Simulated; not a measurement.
# Ir2V2, a composed functional: a self-consistent calculation at fixed positions

Program: an electronic-structure code (development build), plane waves with its own PAW datasets. The cell is a known structure type with other elements put in, then strained and with its atoms displaced. It was generated, and needn't be a real material.

## Input

Lengths are in Å, energies in eV and positions fractional. Keys for the starting density, mixing and convergence are left out.

```yaml
crystal:
  lattice:
    - [3.93223, 0.040571, -0.027207]
    - [0.040571, 3.900765, -0.015241]
    - [-0.026099, -0.01462, 3.786549]
  atoms:
    - { symbol: Ir, position: [0.97665, 0.999862, 0.985648] }
    - { symbol: V, position: [0.988195, 0.494779, 0.51683] }
    - { symbol: V, position: [0.534008, 0.004051, 0.525799] }
    - { symbol: Ir, position: [0.496772, 0.500692, 0.966994] }
kpoints:
  mp_grid: { grid: [5, 5, 5], shift: [0.5, 0.5, 0.0] }
magnetization:
  spin_polarized: false
scf:
  occupations: { method: fermi_dirac, width: 0.0561 }
  lower_state_search: "off"
hamiltonian:
  pseudopotentials: { kind: paw }
  xc: { exchange: r2scan, correlation: pbesol }
basis:
  ecutwfc: 500
```

## Result

- Free energy: -29766.5944 eV per cell, -7441.6486 eV per atom (its zero depends on the PAW datasets)
- Energy extrapolated to zero smearing: -29766.5654 eV per cell
- Valence electrons: 60
- k-points at the start of the run: 63
- Spin: not polarised

Electrons near each atom are the smooth valence density's integral over a sphere (radii in Å: Ir 1.40, V 1.40). The spheres may overlap, only waves up to 11 Å⁻¹ are summed, and the values aren't ionic charges.

| Atom | Electrons |
|---|---|
| Ir 1 | 16.20 |
| V 2 | 12.37 |
| V 3 | 12.45 |
| Ir 4 | 16.20 |

Long-wave Fourier components of the smooth valence density, as its integral over the cell times exp(-iG·r), in electrons:

| h k l | d, Å | Re | Im |
|---|---|---|---|
| 1 0 0 | 3.931 | 0.07 | 4.41 |
| 0 1 0 | 3.900 | 0.00 | -0.51 |
| 0 0 1 | 3.786 | 4.67 | 6.21 |
| 1 1 0 | 2.798 | 3.01 | 2.57 |
| 1 0 -1 | 2.746 | 0.26 | 0.41 |
| 1 -1 0 | 2.741 | 2.74 | 2.71 |
| 0 1 -1 | 2.727 | 0.17 | 1.11 |
| 1 0 1 | 2.709 | -0.55 | -2.54 |
| 0 1 1 | 2.706 | 0.26 | -0.12 |
| 1 1 -1 | 2.267 | 26.6 | -0.06 |
| 1 1 1 | 2.234 | 25.6 | 0.63 |
| 1 -1 -1 | 2.224 | 26.1 | -0.09 |
| 1 -1 1 | 2.216 | 25.3 | 0.54 |
| 2 0 0 | 1.966 | 21.2 | 0.35 |

This state isn't known to be the ground state.
